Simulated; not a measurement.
# Rb4Cu4O4, r2SCAN: a self-consistent calculation at fixed positions

Program: an electronic-structure code (development build), plane waves with its own PAW datasets. The cell is strained, with displaced atoms. It was generated, and needn't be a real material.

## Input

Lengths are in Å, energies in eV and positions fractional. Keys for the starting density, mixing and convergence are left out.

```yaml
crystal:
  lattice:
    - [-0.002006, -0.013166, 5.946075]
    - [4.830511, -4.828214, 2.982219]
    - [4.742958, 4.738655, -2.98552]
  atoms:
    - { symbol: Rb, position: [0.247985, 0.186506, 0.18236] }
    - { symbol: Rb, position: [0.567865, 0.182403, 0.822052] }
    - { symbol: Rb, position: [0.250446, 0.821961, 0.821471] }
    - { symbol: Rb, position: [0.933434, 0.821818, 0.176739] }
    - { symbol: Cu, position: [0.89161, 0.200982, 0.486902] }
    - { symbol: Cu, position: [0.893714, 0.498223, 0.790665] }
    - { symbol: Cu, position: [0.604476, 0.792291, 0.500832] }
    - { symbol: Cu, position: [0.608609, 0.507325, 0.208113] }
    - { symbol: O, position: [0.743951, 0.182642, 0.176062] }
    - { symbol: O, position: [0.067683, 0.178921, 0.819014] }
    - { symbol: O, position: [0.740236, 0.818471, 0.812977] }
    - { symbol: O, position: [0.432696, 0.809697, 0.18083] }
kpoints:
  mp_grid: { grid: [4, 3, 3], shift: [0.5, 0.5, 0.5] }
magnetization:
  spin_polarized: false
scf:
  occupations: { method: fermi_dirac }
  lower_state_search: "off"
hamiltonian:
  pseudopotentials: { kind: paw }
  xc: r2scan
basis:
  ecutwfc: 500
```

## Result

- Free energy: -41907.9273 eV per cell, -3492.3273 eV per atom (its zero depends on the PAW datasets)
- Energy extrapolated to zero smearing: -41907.9272 eV per cell
- Valence electrons: 136
- k-points at the start of the run: 18
- Spin: not polarised

Electrons near each atom are the smooth valence density's integral over a sphere (radii in Å: Rb 1.40, Cu 1.40, O 0.95). The spheres may overlap, only waves up to 11 Å⁻¹ are summed, and the values aren't ionic charges.

| Atom | Electrons |
|---|---|
| Rb 1 | 7.55 |
| Rb 2 | 7.57 |
| Rb 3 | 7.57 |
| Rb 4 | 7.56 |
| Cu 5 | 18.21 |
| Cu 6 | 18.16 |
| Cu 7 | 18.26 |
| Cu 8 | 18.23 |
| O 9 | 5.56 |
| O 10 | 5.54 |
| O 11 | 5.56 |
| O 12 | 5.56 |

Long-wave Fourier components of the smooth valence density, as the integral over the cell of the density times exp(-iG·r), in electrons:

| h k l | d, Å | Re | Im |
|---|---|---|---|
| 0 1 0 | 6.826 | -3.47 | 0.74 |
| 0 0 1 | 6.699 | -3.73 | -1.19 |
| 1 1 -1 | 5.058 | 0.68 | 40.0 |
| 1 0 -1 | 5.053 | -0.66 | -39.1 |
| 1 1 0 | 5.049 | 0.41 | -41.0 |
| 1 0 0 | 5.038 | -0.58 | 41.4 |
| 0 1 1 | 4.786 | -10.4 | -0.16 |
| 0 1 -1 | 4.776 | -9.20 | -0.40 |
| 1 2 -1 | 3.494 | -2.09 | 12.2 |
| 1 2 0 | 3.493 | 3.47 | -8.02 |
| 1 -1 -1 | 3.488 | -1.83 | -9.78 |
| 1 -1 0 | 3.481 | 0.64 | 10.3 |
| 1 0 -2 | 3.461 | 0.40 | -11.2 |
| 1 1 -2 | 3.460 | -0.21 | 9.55 |

This state isn't known to be the ground state.
